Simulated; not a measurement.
# Ir4Sb12, r2SCAN: a self-consistent calculation at fixed positions

Program: an electronic-structure code (development build), plane waves with its own PAW datasets. The cell is a known structure type with other elements put in, at an estimated volume. It was generated, and needn't be a real material.

## Input

Lengths are in Å, energies in eV and positions fractional. Keys for the starting density, mixing and convergence are left out.

```yaml
crystal:
  lattice:
    - [-4.543347, 4.543347, 4.543347]
    - [4.543347, -4.543347, 4.543347]
    - [4.543347, 4.543347, -4.543347]
  atoms:
    - { symbol: Ir, position: [0.5, 0.5, 0.5] }
    - { symbol: Ir, position: [0.0, 0.0, 0.5] }
    - { symbol: Ir, position: [0.5, 0.0, 0.0] }
    - { symbol: Ir, position: [0.0, 0.5, 0.0] }
    - { symbol: Sb, position: [0.4931, 0.1454, 0.3477] }
    - { symbol: Sb, position: [0.7977, 0.1454, 0.6523] }
    - { symbol: Sb, position: [0.5069, 0.8546, 0.6523] }
    - { symbol: Sb, position: [0.2023, 0.8546, 0.3477] }
    - { symbol: Sb, position: [0.3477, 0.4931, 0.1454] }
    - { symbol: Sb, position: [0.6523, 0.7977, 0.1454] }
    - { symbol: Sb, position: [0.6523, 0.5069, 0.8546] }
    - { symbol: Sb, position: [0.3477, 0.2023, 0.8546] }
    - { symbol: Sb, position: [0.1454, 0.3477, 0.4931] }
    - { symbol: Sb, position: [0.1454, 0.6523, 0.7977] }
    - { symbol: Sb, position: [0.8546, 0.6523, 0.5069] }
    - { symbol: Sb, position: [0.8546, 0.3477, 0.2023] }
kpoints:
  mp_grid: { grid: [3, 3, 3], shift: [0.0, 0.0, 0.0] }
magnetization:
  spin_polarized: false
scf:
  occupations: { method: cold, width: 0.0403 }
  lower_state_search: "off"
hamiltonian:
  pseudopotentials: { kind: paw }
  xc: r2scan
basis:
  ecutwfc: 500
```

## Result

- Free energy: -125788.7441 eV per cell, -7861.7965 eV per atom (its zero depends on the PAW datasets)
- Energy extrapolated to zero smearing: -125788.7441 eV per cell
- Valence electrons: 248
- k-points at the start of the run: 4
- Spin: not polarised

Electrons near each atom are the smooth valence density's integral over a sphere (radii in Å: Ir 1.40, Sb 1.40). The spheres may overlap, only waves up to 11 Å⁻¹ are summed, and the values aren't ionic charges.

| Atom | Electrons |
|---|---|
| Ir 1 | 16.27 |
| Ir 2 | 16.27 |
| Ir 3 | 16.27 |
| Ir 4 | 16.27 |
| Sb 5 | 13.34 |
| Sb 6 | 13.34 |
| Sb 7 | 13.34 |
| Sb 8 | 13.34 |
| Sb 9 | 13.34 |
| Sb 10 | 13.34 |
| Sb 11 | 13.34 |
| Sb 12 | 13.34 |
| Sb 13 | 13.34 |
| Sb 14 | 13.34 |
| Sb 15 | 13.34 |
| Sb 16 | 13.34 |

Long-wave Fourier components of the smooth valence density, as its integral over the cell times exp(-iG·r), in electrons:

| h k l | d, Å | Re | Im |
|---|---|---|---|
| 0 0 1 | 6.425 | -16.5 | 0.00 |
| 0 1 0 | 6.425 | -16.5 | 0.00 |
| 0 1 -1 | 6.425 | -16.5 | 0.00 |
| 1 0 0 | 6.425 | -16.5 | 0.00 |
| 1 0 -1 | 6.425 | -16.5 | 0.00 |
| 1 -1 0 | 6.425 | -16.5 | 0.00 |
| 1 1 -1 | 4.543 | -34.8 | 0.00 |
| 1 -1 1 | 4.543 | -34.8 | 0.00 |
| 1 -1 -1 | 4.543 | -34.8 | 0.00 |
| 0 1 1 | 3.710 | -17.1 | 0.00 |
| 0 1 -2 | 3.710 | -17.1 | 0.00 |
| 0 2 -1 | 3.710 | -17.1 | 0.00 |
| 1 0 1 | 3.710 | -17.1 | 0.00 |
| 1 0 -2 | 3.710 | -17.1 | 0.00 |

This state isn't known to be the ground state.
